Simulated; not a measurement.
# Cs2Te8Zn2, r2SCAN: a self-consistent calculation at fixed positions

Program: an electronic-structure code (development build), plane waves with its own PAW datasets. The cell is a known structure type with other elements put in, then strained and with its atoms displaced. It was generated, and needn't be a real material.

## Input

Lengths are in Å, energies in eV and positions fractional. Keys for the starting density, mixing and convergence are left out.

```yaml
crystal:
  lattice:
    - [4.247133, 0.069491, -0.152934]
    - [1.996267, -8.101248, 0.069498]
    - [0.40743, 0.212275, -11.980649]
  atoms:
    - { symbol: Cs, position: [0.7076, 0.51845, 0.737464] }
    - { symbol: Cs, position: [0.24147, 0.472672, 0.268131] }
    - { symbol: Te, position: [0.991329, 0.012674, 0.988561] }
    - { symbol: Te, position: [0.050441, 0.000186, 0.516925] }
    - { symbol: Zn, position: [0.414096, 0.098977, 0.760399] }
    - { symbol: Zn, position: [0.588165, 0.917645, 0.249475] }
    - { symbol: Te, position: [0.397569, 0.251414, 0.941287] }
    - { symbol: Te, position: [0.680651, 0.726933, 0.431404] }
    - { symbol: Te, position: [0.633352, 0.732028, 0.063433] }
    - { symbol: Te, position: [0.384191, 0.25319, 0.572312] }
    - { symbol: Te, position: [0.058873, 0.877235, 0.74796] }
    - { symbol: Te, position: [0.954044, 0.092897, 0.264716] }
kpoints:
  mp_grid: { grid: [4, 3, 2], shift: [0.5, 0.5, 0.5] }
magnetization:
  spin_polarized: false
scf:
  occupations: { method: fermi_dirac }
  lower_state_search: "off"
hamiltonian:
  pseudopotentials: { kind: paw }
  xc: r2scan
basis:
  ecutwfc: 500
```

## Result

- Free energy: -73986.1804 eV per cell, -6165.5150 eV per atom (its zero depends on the PAW datasets)
- Energy extrapolated to zero smearing: -73986.1244 eV per cell
- Valence electrons: 170
- k-points at the start of the run: 12
- Spin: not polarised

Electrons near each atom are the smooth valence density's integral over a sphere (radii in Å: Cs 1.40, Te 1.40, Zn 1.40). The spheres may overlap, only waves up to 11 Å⁻¹ are summed, and the values aren't ionic charges.

| Atom | Electrons |
|---|---|
| Cs 1 | 6.70 |
| Cs 2 | 6.71 |
| Te 3 | 13.92 |
| Te 4 | 13.90 |
| Zn 5 | 11.33 |
| Zn 6 | 11.38 |
| Te 7 | 14.15 |
| Te 8 | 14.09 |
| Te 9 | 14.06 |
| Te 10 | 14.14 |
| Te 11 | 14.17 |
| Te 12 | 14.22 |

Long-wave Fourier components of the smooth valence density, as its integral over the cell times exp(-iG·r), in electrons:

| h k l | d, Å | Re | Im |
|---|---|---|---|
| 0 0 1 | 11.953 | -1.63 | 2.63 |
| 0 1 0 | 8.129 | 52.0 | -0.56 |
| 0 1 -1 | 6.831 | -13.6 | -2.50 |
| 0 1 1 | 6.618 | 16.0 | 0.40 |
| 0 0 2 | 5.976 | 2.40 | 2.02 |
| 0 1 -2 | 4.895 | -4.42 | -3.20 |
| 0 1 2 | 4.739 | -3.06 | -0.64 |
| 1 0 0 | 4.131 | -3.64 | 0.64 |
| 1 1 0 | 4.071 | -7.11 | 1.44 |
| 0 2 0 | 4.065 | -1.13 | -6.59 |
| 1 0 1 | 4.000 | 17.8 | 0.61 |
| 0 0 3 | 3.984 | 8.45 | 5.31 |
| 1 1 1 | 3.924 | -11.2 | 6.46 |
| 0 2 -1 | 3.889 | 2.93 | 2.80 |

This state isn't known to be the ground state.
